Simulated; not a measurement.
# Al3Cu2Mg2, r2SCAN: a self-consistent calculation at fixed positions

Program: an electronic-structure code (development build), plane waves with its own PAW datasets. The cell is a crystal's, with a point defect. It was generated, and needn't be a real material.

## Input

Lengths are in Å, energies in eV and positions fractional. Keys for the starting density, mixing and convergence are left out.

```yaml
crystal:
  lattice:
    - [3.946106, 0.051502, -0.041935]
    - [1.913585, -4.565456, 0.019751]
    - [0.074464, 0.062619, -7.037666]
  atoms:
    - { symbol: Al, position: [0.321247, 0.292663, 0.972113] }
    - { symbol: Al, position: [0.621147, 0.719672, 0.403696] }
    - { symbol: Al, position: [0.710806, 0.661476, 0.078239] }
    - { symbol: Cu, position: [0.760628, 0.486634, 0.784604] }
    - { symbol: Cu, position: [0.191311, 0.560445, 0.24642] }
    - { symbol: Mg, position: [0.99405, 0.917787, 0.765549] }
    - { symbol: Mg, position: [0.878482, 0.122308, 0.268897] }
kpoints:
  mp_grid: { grid: [5, 4, 3], shift: [0.5, 0.0, 0.5] }
magnetization:
  spin_polarized: false
scf:
  occupations: { method: fermi_dirac }
  lower_state_search: "off"
hamiltonian:
  pseudopotentials: { kind: paw }
  xc: r2scan
basis:
  ecutwfc: 500
```

## Result

- Free energy: -18734.7026 eV per cell, -2676.3861 eV per atom (its zero depends on the PAW datasets)
- Energy extrapolated to zero smearing: -18734.6635 eV per cell
- Valence electrons: 67
- k-points at the start of the run: 31
- Spin: not polarised

Electrons near each atom are the smooth valence density's integral over a sphere (radii in Å: Al 1.40, Cu 1.40, Mg 1.40). The spheres may overlap, only waves up to 11 Å⁻¹ are summed, and the values aren't ionic charges.

| Atom | Electrons |
|---|---|
| Al 1 | 2.26 |
| Al 2 | 2.26 |
| Al 3 | 2.74 |
| Cu 4 | 18.66 |
| Cu 5 | 19.11 |
| Mg 6 | 8.86 |
| Mg 7 | 9.00 |

Long-wave Fourier components of the smooth valence density, as its integral over the cell times exp(-iG·r), in electrons:

| h k l | d, Å | Re | Im |
|---|---|---|---|
| 0 0 1 | 7.036 | 6.44 | -2.36 |
| 0 1 0 | 4.590 | -20.8 | 4.47 |
| 0 1 -1 | 3.875 | -3.78 | -1.05 |
| 0 1 1 | 3.814 | -5.10 | 0.64 |
| 1 0 0 | 3.658 | 18.6 | 7.41 |
| 1 1 0 | 3.591 | 12.6 | 3.17 |
| 0 0 2 | 3.518 | -42.9 | 9.45 |
| 1 0 1 | 3.281 | -22.9 | -0.12 |
| 1 1 1 | 3.214 | 24.4 | -2.80 |
| 1 0 -1 | 3.211 | 23.6 | 4.19 |
| 1 1 -1 | 3.183 | -25.9 | -1.45 |
| 0 1 -2 | 2.816 | 13.8 | -0.08 |
| 0 1 2 | 2.769 | 15.9 | -5.85 |
| 1 0 2 | 2.570 | -24.2 | -1.89 |

This state isn't known to be the ground state.
